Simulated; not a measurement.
# NCo, CAM-B3LYP: a self-consistent calculation at fixed positions

Program: an electronic-structure code (development build), plane waves with its own PAW datasets. The cell is a known structure type with other elements put in, at an estimated volume. It was generated, and needn't be a real material.

## Input

Lengths are in Å, energies in eV and positions fractional. Keys for the starting density, mixing and convergence are left out.

```yaml
crystal:
  lattice:
    - [0.0, 2.00135, 2.00135]
    - [2.00135, 0.0, 2.00135]
    - [2.00135, 2.00135, 0.0]
  atoms:
    - { symbol: "N", position: [0.0, 0.0, 0.0] }
    - { symbol: Co, position: [0.5, 0.5, 0.5], spin: 3.0 }
kpoints:
  mp_grid: { grid: [8, 8, 8], shift: [0, 0, 0] }
magnetization:
  spin_polarized: true
scf:
  occupations: { method: fermi_dirac }
hamiltonian:
  pseudopotentials: { kind: paw }
  xc: cam_b3lyp
basis:
  ecutwfc: 420
```

## Result

- Free energy: -5517.1529 eV per cell, -2758.5765 eV per atom (its zero depends on the PAW datasets)
- Energy extrapolated to zero smearing: -5517.1529 eV per cell
- Valence electrons: 22
- k-points at the start of the run: 29
- Spin: collinear, with every site's spin moment under 0.01 μB

Electrons near each atom are the smooth valence density's integral over a sphere (radii in Å: N 1.02, Co 1.39). The spheres may overlap, only waves up to 11 Å⁻¹ are summed, and the values aren't ionic charges.

| Atom | Electrons |
|---|---|
| N 1 | 5.06 |
| Co 2 | 17.43 |

Long-wave Fourier components of the smooth valence density, as its integral over the cell times exp(-iG·r), in electrons:

| h k l | d, Å | Re | Im |
|---|---|---|---|
| 0 0 1 | 2.311 | -8.07 | 0.00 |
| 0 1 0 | 2.311 | -8.07 | 0.00 |
| 1 0 0 | 2.311 | -8.07 | 0.00 |
| 1 1 1 | 2.311 | -8.07 | 0.00 |
| 0 1 1 | 2.001 | 11.6 | 0.00 |
| 1 0 1 | 2.001 | 11.6 | 0.00 |
| 1 1 0 | 2.001 | 11.6 | 0.00 |
| 0 1 -1 | 1.415 | 7.43 | 0.00 |
| 1 0 -1 | 1.415 | 7.43 | 0.00 |
| 1 1 2 | 1.415 | 7.43 | 0.00 |
| 1 2 1 | 1.415 | 7.43 | 0.00 |
| 1 -1 0 | 1.415 | 7.43 | 0.00 |
| 2 1 1 | 1.415 | 7.43 | 0.00 |
| 0 1 2 | 1.207 | -4.63 | 0.00 |

This state isn't known to be the ground state. A hybrid can settle in a wrong state on a partly filled d or f shell, so these values are doubtful.
